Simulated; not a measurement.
# NiF2, a composed functional: a self-consistent calculation at fixed positions

Program: an electronic-structure code (development build), plane waves with its own PAW datasets. The system is an isolated atom, molecule or cluster in a periodic box.

## Input

Lengths are in Å, energies in eV and positions fractional. Keys for the starting density, mixing and convergence are left out.

```yaml
crystal:
  lattice:
    - [14.412546, 0.0, 0.0]
    - [0.0, 14.412546, 0.0]
    - [0.0, 0.0, 14.412546]
  atoms:
    - { symbol: Ni, position: [0.5, 0.5, 0.5] }
    - { symbol: F, position: [0.5, 0.5, 0.621800606] }
    - { symbol: F, position: [0.5, 0.5, 0.378199394] }
kpoints:
  mp_grid: { grid: [1, 1, 1], shift: [0, 0, 0] }
magnetization:
  spin_polarized: false
scf:
  occupations: { method: methfessel_paxton, width: 0.0132 }
hamiltonian:
  pseudopotentials: { kind: paw }
  xc:
    exchange: pbe
    correlation: pbe
    exx: { coeff: 0.184, omega: 0.263 }
basis:
  ecutwfc: 420
```

## Result

- Free energy: -7450.1642 eV per cell, -2483.3881 eV per atom (its zero depends on the PAW datasets)
- Valence electrons: 32
- k-points at the start of the run: 1
- Spin: not polarised

Electrons near each atom are the smooth valence density's integral over a sphere (radii in Å: Ni 1.38, F 0.96). The spheres may overlap, only waves up to 11 Å⁻¹ are summed, and the values aren't ionic charges.

| Atom | Electrons |
|---|---|
| Ni 1 | 17.88 |
| F 2 | 6.65 |
| F 3 | 6.65 |

Long-wave Fourier components of the smooth valence density, as its integral over the cell times exp(-iG·r), in electrons:

| h k l | d, Å | Re | Im |
|---|---|---|---|
| 0 0 1 | 14.412 | -27.5 | 0.00 |
| 0 1 0 | 14.412 | -31.6 | 0.00 |
| 1 0 0 | 14.412 | -31.6 | 0.00 |
| 0 1 1 | 10.191 | 27.2 | 0.00 |
| 0 1 -1 | 10.191 | 27.2 | 0.00 |
| 1 0 1 | 10.191 | 27.2 | 0.00 |
| 1 0 -1 | 10.191 | 27.2 | 0.00 |
| 1 1 0 | 10.191 | 31.2 | 0.00 |
| 1 -1 0 | 10.191 | 31.2 | 0.00 |
| 1 1 1 | 8.321 | -26.8 | 0.00 |
| 1 1 -1 | 8.321 | -26.8 | 0.00 |
| 1 -1 1 | 8.321 | -26.8 | 0.00 |
| 1 -1 -1 | 8.321 | -26.8 | 0.00 |
| 0 0 2 | 7.206 | 17.0 | 0.00 |

This state isn't known to be the ground state.
